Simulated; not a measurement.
# SeFeLi2Sb2, PBE: a self-consistent calculation at fixed positions

Program: an electronic-structure code (development build), plane waves with its own PAW datasets. The cell is a crystal's, with a point defect. It was generated, and needn't be a real material.

## Input

Lengths are in Å, energies in eV and positions fractional. Keys for the starting density, mixing and convergence are left out.

```yaml
crystal:
  lattice:
    - [4.102009, 0.021532, -0.02226]
    - [0.021532, 4.136743, -0.034301]
    - [-0.036325, -0.055972, 6.663702]
  atoms:
    - { symbol: Se, position: [0.002766, 0.985914, 0.964796] }
    - { symbol: Fe, position: [0.464311, 0.542535, 0.007998] }
    - { symbol: Li, position: [0.462628, 0.064977, 0.753685] }
    - { symbol: Li, position: [0.996127, 0.540549, 0.253018] }
    - { symbol: Sb, position: [0.525847, 0.952989, 0.24036] }
    - { symbol: Sb, position: [0.989295, 0.537069, 0.762801] }
kpoints:
  mp_grid: { grid: [5, 4, 3], shift: [0.0, 0.5, 0.5] }
magnetization:
  spin_polarized: false
scf:
  occupations: { method: fermi_dirac, width: 0.0431 }
  lower_state_search: "off"
hamiltonian:
  pseudopotentials: { kind: paw }
  xc: pbe
total_charge: -1
basis:
  ecutwfc: 420
```

## Result

- Free energy: -23314.6181 eV per cell, -3885.7697 eV per atom (its zero depends on the PAW datasets)
- Energy extrapolated to zero smearing: -23314.6104 eV per cell
- Valence electrons: 69
- k-points at the start of the run: 30
- Spin: not polarised

Electrons near each atom are the smooth valence density's integral over a sphere (radii in Å: Se 1.40, Fe 1.40, Li 1.40, Sb 1.40). The spheres may overlap, only waves up to 11 Å⁻¹ are summed, and the values aren't ionic charges.

| Atom | Electrons |
|---|---|
| Se 1 | 15.54 |
| Fe 2 | 16.14 |
| Li 3 | 3.06 |
| Li 4 | 2.99 |
| Sb 5 | 13.43 |
| Sb 6 | 13.57 |

Long-wave Fourier components of the smooth valence density, as its integral over the cell times exp(-iG·r), in electrons:

| h k l | d, Å | Re | Im |
|---|---|---|---|
| 0 0 1 | 6.663 | 31.0 | 2.37 |
| 0 1 0 | 4.136 | -0.47 | 10.1 |
| 1 0 0 | 4.102 | -0.09 | -1.12 |
| 0 1 -1 | 3.541 | -2.59 | 17.0 |
| 1 0 -1 | 3.510 | -1.93 | -21.9 |
| 0 1 1 | 3.488 | 1.19 | -7.60 |
| 1 0 1 | 3.476 | 0.82 | 16.1 |
| 0 0 2 | 3.331 | -0.47 | 4.29 |
| 1 1 0 | 2.928 | 1.29 | 1.31 |
| 1 -1 0 | 2.897 | 1.42 | 3.89 |
| 1 1 -1 | 2.700 | 21.9 | -1.44 |
| 1 1 1 | 2.661 | 16.8 | 1.92 |
| 1 -1 1 | 2.661 | 24.9 | 5.55 |
| 1 -1 -1 | 2.653 | 11.1 | 2.52 |

This state isn't known to be the ground state.
